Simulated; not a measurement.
# Li2La2Ti2O8, r2SCAN: a self-consistent calculation at fixed positions

Program: an electronic-structure code (development build), plane waves with its own PAW datasets. The cell is a slab in vacuum. It was generated, and needn't be a real material.

## Input

Lengths are in Å, energies in eV and positions fractional. Keys for the starting density, mixing and convergence are left out.

```yaml
crystal:
  lattice:
    - [11.551615, 0.0, 0.0]
    - [-0.014786, -3.82212, 0.0]
    - [0.0, 0.0, 19.30047937]
  atoms:
    - { symbol: Li, position: [0.018373, 0.957866, 0.45234332] }
    - { symbol: Li, position: [0.003943, 0.484576, 0.54340042] }
    - { symbol: La, position: [0.385696, 0.517905, 0.44040357] }
    - { symbol: La, position: [0.639473, 0.921961, 0.54363622] }
    - { symbol: Ti, position: [0.801606, 0.508976, 0.44336044] }
    - { symbol: Ti, position: [0.225766, 0.97785, 0.5546652] }
    - { symbol: O, position: [0.75421, 0.960118, 0.45053239] }
    - { symbol: O, position: [0.764388, 0.407787, 0.54193945] }
    - { symbol: O, position: [0.268403, 0.430685, 0.55621974] }
    - { symbol: O, position: [0.255526, 0.998009, 0.44751938] }
    - { symbol: O, position: [0.593614, 0.506447, 0.44437413] }
    - { symbol: O, position: [0.434148, 0.920009, 0.54143292] }
    - { symbol: O, position: [0.954018, 0.43793, 0.45286482] }
    - { symbol: O, position: [0.055638, 0.931066, 0.55959643] }
kpoints:
  mp_grid: { grid: [2, 5, 1], shift: [0.5, 0.0, 0.0] }
magnetization:
  spin_polarized: false
scf:
  occupations: { method: fermi_dirac, width: 0.0103 }
  lower_state_search: "off"
hamiltonian:
  pseudopotentials: { kind: paw }
  xc: r2scan
efield:
  axis: 3
  dipole_correction: true
basis:
  ecutwfc: 500
```

## Result

- Free energy: -22513.0554 eV per cell, -1608.0754 eV per atom (its zero depends on the PAW datasets)
- Energy extrapolated to zero smearing: -22513.0554 eV per cell
- Valence electrons: 100
- k-points at the start of the run: 5
- Spin: not polarised

Electrons near each atom are the smooth valence density's integral over a sphere (radii in Å: Li 1.40, La 1.40, Ti 1.40, O 0.95). The spheres may overlap, only waves up to 11 Å⁻¹ are summed, and the values aren't ionic charges.

| Atom | Electrons |
|---|---|
| Li 1 | 2.93 |
| Li 2 | 3.53 |
| La 3 | 8.18 |
| La 4 | 8.30 |
| Ti 5 | 11.78 |
| Ti 6 | 11.30 |
| O 7 | 5.77 |
| O 8 | 5.68 |
| O 9 | 5.71 |
| O 10 | 5.64 |
| O 11 | 5.59 |
| O 12 | 5.59 |
| O 13 | 5.74 |
| O 14 | 5.63 |

Long-wave Fourier components of the smooth valence density, as the integral over the cell of the density times exp(-iG·r), in electrons:

| h k l | d, Å | Re | Im |
|---|---|---|---|
| 0 0 1 | 19.300 | -93.5 | -1.37 |
| 1 0 0 | 11.552 | -2.29 | 0.85 |
| 1 0 1 | 9.912 | 8.50 | -0.22 |
| 1 0 -1 | 9.912 | -4.37 | -2.05 |
| 0 0 2 | 9.650 | 75.6 | 2.24 |
| 1 0 2 | 7.406 | -13.4 | 0.54 |
| 1 0 -2 | 7.406 | 10.3 | 3.21 |
| 0 0 3 | 6.434 | -50.1 | -2.31 |
| 2 0 0 | 5.776 | -20.0 | 3.67 |
| 1 0 3 | 5.621 | 16.4 | -1.78 |
| 1 0 -3 | 5.621 | -14.5 | -3.77 |
| 2 0 1 | 5.533 | 24.9 | -3.88 |
| 2 0 -1 | 5.533 | 12.5 | -2.95 |
| 2 0 2 | 4.956 | -26.1 | 3.57 |

This state isn't known to be the ground state.
